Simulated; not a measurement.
# Rb2Rh2S4, PBE with spin-orbit coupling: a self-consistent calculation at fixed positions

Program: an electronic-structure code (development build), plane waves with its own PAW datasets. The cell is a known structure type with other elements put in, at an estimated volume. It was generated, and needn't be a real material.

## Input

Lengths are in Å, energies in eV and positions fractional. Keys for the starting density, mixing and convergence are left out.

```yaml
crystal:
  lattice:
    - [3.28923455, 3.31543112, 0.0]
    - [3.28923455, -3.31543112, 0.0]
    - [0.0, 0.0, -9.13099344]
  atoms:
    - { symbol: Rb, position: [0.25, 0.75, 0.8019] }
    - { symbol: Rb, position: [0.75, 0.25, 0.1981] }
    - { symbol: Rh, position: [0.25, 0.75, 0.4068], spin: 1, spin_axis: [0.0, 0.0, -1.0] }
    - { symbol: Rh, position: [0.75, 0.25, 0.5932], spin: 1, spin_axis: [0.0, 0.0, -1.0] }
    - { symbol: S, position: [0.25, 0.75, 0.1504] }
    - { symbol: S, position: [0.75, 0.25, 0.8496] }
    - { symbol: S, position: [0.75, 0.75, 0.5] }
    - { symbol: S, position: [0.25, 0.25, 0.5] }
kpoints:
  mp_grid: { grid: [4, 4, 2], shift: [0.5, 0.5, 0.0] }
magnetization:
  noncollinear: true
  spin_orbit: true
scf:
  occupations: { method: gaussian, width: 0.157 }
hamiltonian:
  pseudopotentials: { kind: paw_fr }
  xc: pbe
basis:
  ecutwfc: 420
```

## Result

- Free energy: -22957.1189 eV per cell, -2869.6399 eV per atom (its zero depends on the PAW datasets)
- Energy extrapolated to zero smearing: -22957.0644 eV per cell
- Valence electrons: 76
- k-points at the start of the run: 12
- Spin: spinor wavefunctions, with every site's spin moment under 0.01 μB

Electrons near each atom are the smooth valence density's integral over a sphere (radii in Å: Rb 1.40, Rh 1.40, S 1.32). The spheres may overlap, only waves up to 11 Å⁻¹ are summed, and the values aren't ionic charges.

| Atom | Electrons |
|---|---|
| Rb 1 | 7.48 |
| Rb 2 | 7.48 |
| Rh 3 | 16.17 |
| Rh 4 | 16.17 |
| S 5 | 5.21 |
| S 6 | 5.21 |
| S 7 | 5.31 |
| S 8 | 5.31 |

Long-wave Fourier components of the smooth valence density, as its integral over the cell times exp(-iG·r), in electrons:

| h k l | d, Å | Re | Im |
|---|---|---|---|
| 0 0 1 | 9.131 | -26.0 | 0.00 |
| 0 0 2 | 4.566 | 6.39 | 0.00 |
| 0 1 1 | 4.158 | 10.0 | 0.00 |
| 0 1 -1 | 4.158 | -10.0 | 0.00 |
| 1 0 1 | 4.158 | -10.0 | 0.00 |
| 1 0 -1 | 4.158 | 10.0 | 0.00 |
| 1 -1 0 | 3.315 | -32.4 | 0.00 |
| 1 1 0 | 3.289 | 32.1 | 0.00 |
| 0 1 2 | 3.265 | -20.8 | 0.00 |
| 0 1 -2 | 3.265 | 20.8 | 0.00 |
| 1 0 2 | 3.265 | 20.8 | 0.00 |
| 1 0 -2 | 3.265 | -20.8 | 0.00 |
| 1 -1 1 | 3.116 | 6.81 | 0.00 |
| 1 -1 -1 | 3.116 | 6.81 | 0.00 |

This state isn't known to be the ground state.
